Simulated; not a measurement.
# Cd2Cr2O8, LDA: a self-consistent calculation at fixed positions

Program: an electronic-structure code (development build), plane waves with its own PAW datasets. The cell matches entry 1008084 of the Crystallography Open Database, at 0.971 times its volume per atom.

## Input

Lengths are in Å, energies in eV and positions fractional. Keys for the starting density, mixing and convergence are left out.

```yaml
crystal:
  lattice:
    - [2.81129435, 4.31893635, 0.0]
    - [2.81129435, -4.31893635, 0.0]
    - [0.0, 0.0, -6.85840953]
  atoms:
    - { symbol: Cd, position: [0.0, 0.0, 0.0] }
    - { symbol: Cd, position: [0.0, 0.0, 0.5] }
    - { symbol: Cr, position: [0.355, 0.645, 0.75] }
    - { symbol: Cr, position: [0.645, 0.355, 0.25] }
    - { symbol: O, position: [0.24, 0.76, 0.97] }
    - { symbol: O, position: [0.76, 0.24, 0.47] }
    - { symbol: O, position: [0.76, 0.24, 0.03] }
    - { symbol: O, position: [0.24, 0.76, 0.53] }
    - { symbol: O, position: [0.24, 0.28, 0.75] }
    - { symbol: O, position: [0.76, 0.72, 0.25] }
    - { symbol: O, position: [0.28, 0.24, 0.25] }
    - { symbol: O, position: [0.72, 0.76, 0.75] }
kpoints:
  mp_grid: { grid: [4, 4, 3], shift: [0.0, 0.0, 0.5] }
magnetization:
  spin_polarized: false
scf:
  occupations: { method: fermi_dirac }
  lower_state_search: "off"
hamiltonian:
  pseudopotentials: { kind: paw }
  xc: lda
basis:
  ecutwfc: 420
```

## Result

- Free energy: -27319.4227 eV per cell, -2276.6186 eV per atom (its zero depends on the PAW datasets)
- Energy extrapolated to zero smearing: -27319.4217 eV per cell
- Valence electrons: 116
- k-points at the start of the run: 14
- Spin: not polarised

Electrons near each atom are the smooth valence density's integral over a sphere (radii in Å: Cd 1.40, Cr 1.40, O 0.95). The spheres may overlap, only waves up to 11 Å⁻¹ are summed, and the values aren't ionic charges.

| Atom | Electrons |
|---|---|
| Cd 1 | 18.92 |
| Cd 2 | 18.92 |
| Cr 3 | 15.16 |
| Cr 4 | 15.16 |
| O 5 | 5.52 |
| O 6 | 5.52 |
| O 7 | 5.52 |
| O 8 | 5.52 |
| O 9 | 5.60 |
| O 10 | 5.60 |
| O 11 | 5.60 |
| O 12 | 5.60 |

Long-wave Fourier components of the smooth valence density, as its integral over the cell times exp(-iG·r), in electrons:

| h k l | d, Å | Re | Im |
|---|---|---|---|
| 0 1 0 | 4.712 | 19.2 | 0.00 |
| 1 0 0 | 4.712 | 19.2 | 0.00 |
| 1 -1 0 | 4.319 | 26.0 | 0.00 |
| 0 1 1 | 3.884 | -20.5 | 0.00 |
| 0 1 -1 | 3.884 | 20.5 | 0.00 |
| 1 0 1 | 3.884 | 20.5 | 0.00 |
| 1 0 -1 | 3.884 | -20.5 | 0.00 |
| 1 -1 1 | 3.655 | -24.1 | 0.00 |
| 1 -1 -1 | 3.655 | 24.1 | 0.00 |
| 0 0 2 | 3.429 | 7.87 | 0.00 |
| 1 1 0 | 2.811 | 43.2 | 0.00 |
| 0 1 2 | 2.773 | 38.1 | 0.00 |
| 0 1 -2 | 2.773 | 38.1 | 0.00 |
| 1 0 2 | 2.773 | 38.1 | 0.00 |

This state isn't known to be the ground state.
